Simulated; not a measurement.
# BiNa6, r2SCAN: a self-consistent calculation at fixed positions

Program: an electronic-structure code (development build), plane waves with its own PAW datasets. The cell is a crystal's, with a point defect. It was generated, and needn't be a real material.

## Input

Lengths are in Å, energies in eV and positions fractional. Keys for the starting density, mixing and convergence are left out.

```yaml
crystal:
  lattice:
    - [5.406532, -0.062715, 0.034364]
    - [-2.757579, 4.593945, 0.013336]
    - [0.060901, 0.062451, 9.442095]
  atoms:
    - { symbol: Bi, position: [0.772158, 0.419078, 0.78123] }
    - { symbol: Na, position: [0.02344, 0.031141, 0.255265] }
    - { symbol: Na, position: [0.984787, 0.982764, 0.753673] }
    - { symbol: Na, position: [0.314705, 0.707453, 0.556826] }
    - { symbol: Na, position: [0.635957, 0.293267, 0.0719] }
    - { symbol: Na, position: [0.31118, 0.693101, 0.910182] }
    - { symbol: Na, position: [0.698004, 0.354583, 0.415289] }
kpoints:
  mp_grid: { grid: [4, 4, 2], shift: [0.0, 0.5, 0.0] }
magnetization:
  spin_polarized: false
scf:
  occupations: { method: fermi_dirac }
  lower_state_search: "off"
hamiltonian:
  pseudopotentials: { kind: paw }
  xc: r2scan
basis:
  ecutwfc: 500
```

## Result

- Free energy: -21343.1401 eV per cell, -3049.0200 eV per atom (its zero depends on the PAW datasets)
- Energy extrapolated to zero smearing: -21343.1074 eV per cell
- Valence electrons: 69
- k-points at the start of the run: 16
- Spin: not polarised

Electrons near each atom are the smooth valence density's integral over a sphere (radii in Å: Bi 1.40, Na 1.40). The spheres may overlap, only waves up to 11 Å⁻¹ are summed, and the values aren't ionic charges.

| Atom | Electrons |
|---|---|
| Bi 1 | 13.04 |
| Na 2 | 8.22 |
| Na 3 | 8.38 |
| Na 4 | 8.20 |
| Na 5 | 8.30 |
| Na 6 | 8.30 |
| Na 7 | 8.24 |

Long-wave Fourier components of the smooth valence density, as its integral over the cell times exp(-iG·r), in electrons:

| h k l | d, Å | Re | Im |
|---|---|---|---|
| 0 0 1 | 9.441 | 2.18 | 13.2 |
| 0 0 2 | 4.720 | -8.63 | 7.95 |
| 1 -1 0 | 4.699 | -11.7 | -11.7 |
| 1 0 0 | 4.603 | 3.39 | 9.75 |
| 0 1 0 | 4.561 | -6.23 | -5.00 |
| 1 -1 1 | 4.214 | -1.95 | -9.44 |
| 1 -1 -1 | 4.199 | 0.59 | 5.35 |
| 1 0 1 | 4.167 | -1.86 | 4.08 |
| 0 1 1 | 4.129 | -9.56 | -11.0 |
| 1 0 -1 | 4.108 | -1.61 | -0.71 |
| 0 1 -1 | 4.085 | 9.24 | 4.69 |
| 1 -1 2 | 3.338 | -17.5 | 2.42 |
| 1 0 2 | 3.325 | -25.0 | -6.43 |
| 1 -1 -2 | 3.323 | -21.0 | 7.75 |

This state isn't known to be the ground state.
